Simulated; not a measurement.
# Y4Mo2B4C2, PBE: a self-consistent calculation at fixed positions

Program: an electronic-structure code (development build), plane waves with its own PAW datasets. The cell is a known structure type with other elements put in, at an estimated volume. It was generated, and needn't be a real material.

## Input

Lengths are in Å, energies in eV and positions fractional. Keys for the starting density, mixing and convergence are left out.

```yaml
crystal:
  lattice:
    - [6.528472, 0.0, 0.0]
    - [0.0, 6.528472, 0.0]
    - [0.0, 0.0, 3.940277]
  atoms:
    - { symbol: "Y", position: [0.17653, 0.67653, 0.5] }
    - { symbol: "Y", position: [0.32347, 0.17653, 0.5] }
    - { symbol: "Y", position: [0.82347, 0.32347, 0.5] }
    - { symbol: "Y", position: [0.67653, 0.82347, 0.5] }
    - { symbol: Mo, position: [0.0, 0.0, 0.0] }
    - { symbol: Mo, position: [0.5, 0.5, 0.0] }
    - { symbol: B, position: [0.62546, 0.12546, 0.0] }
    - { symbol: B, position: [0.87454, 0.62546, 0.0] }
    - { symbol: B, position: [0.37454, 0.87454, 0.0] }
    - { symbol: B, position: [0.12546, 0.37454, 0.0] }
    - { symbol: C, position: [0.0, 0.0, 0.5] }
    - { symbol: C, position: [0.5, 0.5, 0.5] }
kpoints:
  mp_grid: { grid: [3, 3, 5], shift: [0.0, 0.0, 0.5] }
magnetization:
  spin_polarized: false
scf:
  occupations: { method: fermi_dirac }
  lower_state_search: "off"
hamiltonian:
  pseudopotentials: { kind: paw }
  xc: pbe
basis:
  ecutwfc: 420
```

## Result

- Free energy: -26432.8165 eV per cell, -2202.7347 eV per atom (its zero depends on the PAW datasets)
- Energy extrapolated to zero smearing: -26432.6778 eV per cell
- Valence electrons: 92
- k-points at the start of the run: 9
- Spin: not polarised

Electrons near each atom are the smooth valence density's integral over a sphere (radii in Å: Y 1.40, Mo 1.40, B 1.15, C 1.06). The spheres may overlap, only waves up to 11 Å⁻¹ are summed, and the values aren't ionic charges.

| Atom | Electrons |
|---|---|
| Y 1 | 9.16 |
| Y 2 | 9.16 |
| Y 3 | 9.16 |
| Y 4 | 9.16 |
| Mo 5 | 13.05 |
| Mo 6 | 13.05 |
| B 7 | 2.54 |
| B 8 | 2.54 |
| B 9 | 2.54 |
| B 10 | 2.54 |
| C 11 | 4.10 |
| C 12 | 4.10 |

Long-wave Fourier components of the smooth valence density, as its integral over the cell times exp(-iG·r), in electrons:

| h k l | d, Å | Re | Im |
|---|---|---|---|
| 1 1 0 | 4.616 | 17.4 | 0.00 |
| 1 -1 0 | 4.616 | 17.4 | 0.00 |
| 0 0 1 | 3.940 | -6.56 | 0.00 |
| 0 2 0 | 3.264 | 7.75 | 0.00 |
| 2 0 0 | 3.264 | 7.75 | 0.00 |
| 1 1 1 | 2.997 | 12.0 | 0.00 |
| 1 1 -1 | 2.997 | 12.0 | 0.00 |
| 1 -1 1 | 2.997 | 12.0 | 0.00 |
| 1 -1 -1 | 2.997 | 12.0 | 0.00 |
| 1 2 0 | 2.920 | -10.9 | 0.00 |
| 1 -2 0 | 2.920 | 10.9 | 0.00 |
| 2 1 0 | 2.920 | 10.9 | 0.00 |
| 2 -1 0 | 2.920 | -10.9 | 0.00 |
| 0 2 1 | 2.514 | 18.6 | 0.00 |

This state isn't known to be the ground state.
